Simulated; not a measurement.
# SbClC3H9, r2SCAN: a self-consistent calculation at fixed positions

Program: an electronic-structure code (development build), plane waves with its own PAW datasets. The system is an isolated atom, molecule or cluster in a periodic box.

## Input

Lengths are in Å, energies in eV and positions fractional. Keys for the starting density, mixing and convergence are left out.

```yaml
crystal:
  lattice:
    - [13.28927, 0.0, 0.0]
    - [0.0, 13.28927, 0.0]
    - [0.0, 0.0, 13.28927]
  atoms:
    - { symbol: Sb, position: [0.5, 0.5, 0.5] }
    - { symbol: Cl, position: [0.608102792, 0.608102792, 0.608102792] }
    - { symbol: C, position: [0.594904199, 0.405095801, 0.405095801] }
    - { symbol: H, position: [0.64214047, 0.35785953, 0.452687011] }
    - { symbol: H, position: [0.547312989, 0.35785953, 0.35785953] }
    - { symbol: H, position: [0.64214047, 0.452687011, 0.35785953] }
    - { symbol: C, position: [0.405095801, 0.594904199, 0.405095801] }
    - { symbol: H, position: [0.35785953, 0.64214047, 0.452687011] }
    - { symbol: H, position: [0.452687011, 0.64214047, 0.35785953] }
    - { symbol: H, position: [0.35785953, 0.547312989, 0.35785953] }
    - { symbol: C, position: [0.405095801, 0.405095801, 0.594904199] }
    - { symbol: H, position: [0.421077851, 0.421077851, 0.673749631] }
    - { symbol: H, position: [0.326250369, 0.421077851, 0.578922149] }
    - { symbol: H, position: [0.421077851, 0.326250369, 0.578922149] }
kpoints:
  mp_grid: { grid: [1, 1, 1], shift: [0.0, 0.0, 0.0] }
magnetization:
  spin_polarized: true
scf:
  occupations: { method: fermi_dirac }
hamiltonian:
  pseudopotentials: { kind: paw }
  xc: r2scan
basis:
  ecutwfc: 500
```

## Result

- Free energy: -8481.8929 eV per cell, -605.8495 eV per atom (its zero depends on the PAW datasets)
- Energy extrapolated to zero smearing: -8481.8898 eV per cell
- Valence electrons: 43
- k-points at the start of the run: 1
- Spin: collinear
- Total spin moment of the cell: about -1.0 μB

Electrons near each atom are the smooth valence density's integral over a sphere (radii in Å: Sb 1.40, Cl 1.28, C 1.06, H 0.66). The spheres may overlap, only waves up to 11 Å⁻¹ are summed, and the values aren't ionic charges. The spin moments are the program's own, from other spheres that don't overlap.

| Atom | Electrons | Spin moment, μB |
|---|---|---|
| Sb 1 | 13.26 | -0.13 |
| Cl 2 | 6.19 | -0.26 |
| C 3 | 4.41 | -0.02 |
| H 4 | 0.87 | 0.00 |
| H 5 | 0.87 | 0.00 |
| H 6 | 0.87 | 0.00 |
| C 7 | 4.41 | -0.02 |
| H 8 | 0.87 | 0.00 |
| H 9 | 0.87 | 0.00 |
| H 10 | 0.87 | 0.00 |
| C 11 | 4.41 | -0.02 |
| H 12 | 0.87 | 0.00 |
| H 13 | 0.87 | 0.00 |
| H 14 | 0.87 | 0.00 |

Long-wave Fourier components of the smooth valence density, as the integral over the cell of the density times exp(-iG·r), in electrons:

| h k l | d, Å | Re | Im |
|---|---|---|---|
| 0 0 1 | 13.289 | -35.9 | 0.48 |
| 0 1 0 | 13.289 | -35.9 | 0.50 |
| 1 0 0 | 13.289 | -35.9 | 0.50 |
| 0 1 1 | 9.397 | 29.8 | -0.47 |
| 0 1 -1 | 9.397 | 30.8 | 0.00 |
| 1 0 1 | 9.397 | 29.8 | -0.47 |
| 1 0 -1 | 9.397 | 30.8 | 0.00 |
| 1 1 0 | 9.397 | 29.7 | -0.47 |
| 1 -1 0 | 9.397 | 30.8 | 0.00 |
| 1 1 1 | 7.673 | -25.0 | -4.90 |
| 1 1 -1 | 7.673 | -26.2 | 5.22 |
| 1 -1 1 | 7.673 | -26.1 | 5.29 |
| 1 -1 -1 | 7.673 | -26.1 | -5.29 |
| 0 0 2 | 6.645 | 19.5 | -0.53 |

This state isn't known to be the ground state.
